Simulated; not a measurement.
# Au3Ga3Mg3, PBE: a self-consistent calculation at fixed positions

Program: an electronic-structure code (development build), plane waves with its own PAW datasets. The cell matches entry 2019455 of the Crystallography Open Database, at 1.004 times its volume per atom.

## Input

Lengths are in Å, energies in eV and positions fractional. Keys for the starting density, mixing and convergence are left out.

```yaml
crystal:
  lattice:
    - [7.378198, 0.0, 0.0]
    - [-3.689099, 6.389709, 0.0]
    - [0.0, 0.0, 3.378378]
  atoms:
    - { symbol: Au, position: [0.0, 0.0, 0.0] }
    - { symbol: Au, position: [0.3333, 0.6667, 0.5] }
    - { symbol: Au, position: [0.6667, 0.3333, 0.5] }
    - { symbol: Ga, position: [0.2816, 0.0, 0.5] }
    - { symbol: Ga, position: [0.7184, 0.7184, 0.5] }
    - { symbol: Ga, position: [0.0, 0.2816, 0.5] }
    - { symbol: Mg, position: [0.6152, 0.0, 0.0] }
    - { symbol: Mg, position: [0.3848, 0.3848, 0.0] }
    - { symbol: Mg, position: [0.0, 0.6152, 0.0] }
kpoints:
  mp_grid: { grid: [3, 3, 5], shift: [0.0, 0.0, 0.0] }
magnetization:
  spin_polarized: false
scf:
  occupations: { method: fermi_dirac }
  lower_state_search: "off"
hamiltonian:
  pseudopotentials: { kind: paw }
  xc: pbe
basis:
  ecutwfc: 420
```

## Result

- Free energy: -56572.2848 eV per cell, -6285.8094 eV per atom (its zero depends on the PAW datasets)
- Energy extrapolated to zero smearing: -56572.2222 eV per cell
- Valence electrons: 126
- k-points at the start of the run: 12
- Spin: not polarised

Electrons near each atom are the smooth valence density's integral over a sphere (radii in Å: Au 1.40, Ga 1.40, Mg 1.40). The spheres may overlap, only waves up to 11 Å⁻¹ are summed, and the values aren't ionic charges.

| Atom | Electrons |
|---|---|
| Au 1 | 18.05 |
| Au 2 | 17.97 |
| Au 3 | 17.97 |
| Ga 4 | 12.05 |
| Ga 5 | 12.05 |
| Ga 6 | 12.05 |
| Mg 7 | 8.98 |
| Mg 8 | 8.98 |
| Mg 9 | 8.98 |

Long-wave Fourier components of the smooth valence density, as its integral over the cell times exp(-iG·r), in electrons:

| h k l | d, Å | Re | Im |
|---|---|---|---|
| 0 1 0 | 6.390 | 2.63 | 0.00 |
| 1 0 0 | 6.390 | 2.63 | 0.00 |
| 1 -1 0 | 6.390 | 2.62 | 0.00 |
| 1 1 0 | 3.689 | 17.2 | -5.67 |
| 1 -2 0 | 3.689 | 17.2 | -5.67 |
| 2 -1 0 | 3.689 | 17.2 | 5.67 |
| 0 0 1 | 3.378 | -19.5 | 0.00 |
| 0 2 0 | 3.195 | 1.09 | 0.00 |
| 2 0 0 | 3.195 | 1.09 | 0.00 |
| 2 -2 0 | 3.195 | 1.11 | 0.00 |
| 0 1 1 | 2.987 | 14.3 | 0.00 |
| 0 1 -1 | 2.987 | 14.3 | 0.00 |
| 1 0 1 | 2.987 | 14.3 | 0.00 |
| 1 0 -1 | 2.987 | 14.3 | 0.00 |

This state isn't known to be the ground state.
